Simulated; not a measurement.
# CrO3Sr, r2SCAN +U: a self-consistent calculation at fixed positions

Program: an electronic-structure code (development build), plane waves with its own PAW datasets. The cell is a known structure type with other elements put in, at an estimated volume. It was generated, and needn't be a real material.

## Input

Lengths are in Å, energies in eV and positions fractional. Keys for the starting density, mixing and convergence are left out.

```yaml
crystal:
  lattice:
    - [3.78129706, 0.0, 0.0]
    - [0.0, 3.78129706, 0.0]
    - [0.0, 0.0, 3.78129706]
  atoms:
    - { symbol: Cr, position: [0.0, 0.0, 0.0], spin: 2.0 }
    - { symbol: O, position: [0.5, 0.0, 0.0] }
    - { symbol: O, position: [0.0, 0.5, 0.0] }
    - { symbol: O, position: [0.0, 0.0, 0.5] }
    - { symbol: Sr, position: [0.5, 0.5, 0.5] }
kpoints:
  mp_grid: { grid: [5, 5, 5], shift: [0.5, 0.5, 0.5] }
magnetization:
  spin_polarized: true
scf:
  occupations: { method: fermi_dirac }
hamiltonian:
  pseudopotentials: { kind: paw }
  xc: r2scan
  hubbard:
    projectors: all-electron-ortho-atomic
    sites: [{ species: Cr, l: d, u_eff: 4.64 }]
basis:
  ecutwfc: 500
```

## Result

- Free energy: -8645.2611 eV per cell, -1729.0522 eV per atom (its zero depends on the PAW datasets)
- Energy extrapolated to zero smearing: -8645.2096 eV per cell
- Valence electrons: 42
- k-points at the start of the run: 10
- Spin: collinear
- Total spin moment of the cell: about 2.0 μB

Electrons near each atom are the smooth valence density's integral over a sphere (radii in Å: Cr 1.40, O 0.95, Sr 1.40). The spheres may overlap, only waves up to 11 Å⁻¹ are summed, and the values aren't ionic charges. The spin moments are the program's own, from other spheres that don't overlap.

| Atom | Electrons | Spin moment, μB |
|---|---|---|
| Cr 1 | 14.87 | 2.06 |
| O 2 | 5.80 | -0.16 |
| O 3 | 5.80 | -0.16 |
| O 4 | 5.80 | -0.16 |
| Sr 5 | 8.12 | 0.00 |

Eigenvalues of the Hubbard occupation matrices (spin up; spin down):

- Cr 1 3d: 0.35 0.35 0.89 0.89 0.89; 0.12 0.12 0.12 0.27 0.27

Long-wave Fourier components of the smooth valence density, as its integral over the cell times exp(-iG·r), in electrons:

| h k l | d, Å | Re | Im |
|---|---|---|---|
| 0 0 1 | 3.781 | 9.61 | 0.00 |
| 0 1 0 | 3.781 | 9.61 | 0.00 |
| 1 0 0 | 3.781 | 9.61 | 0.00 |
| 0 1 1 | 2.674 | 8.29 | 0.00 |
| 0 1 -1 | 2.674 | 8.29 | 0.00 |
| 1 0 1 | 2.674 | 8.29 | 0.00 |
| 1 0 -1 | 2.674 | 8.29 | 0.00 |
| 1 1 0 | 2.674 | 8.29 | 0.00 |
| 1 -1 0 | 2.674 | 8.29 | 0.00 |
| 1 1 1 | 2.183 | -5.93 | 0.00 |
| 1 1 -1 | 2.183 | -5.93 | 0.00 |
| 1 -1 1 | 2.183 | -5.93 | 0.00 |
| 1 -1 -1 | 2.183 | -5.93 | 0.00 |
| 0 0 2 | 1.891 | 16.5 | 0.00 |

This state isn't known to be the ground state.
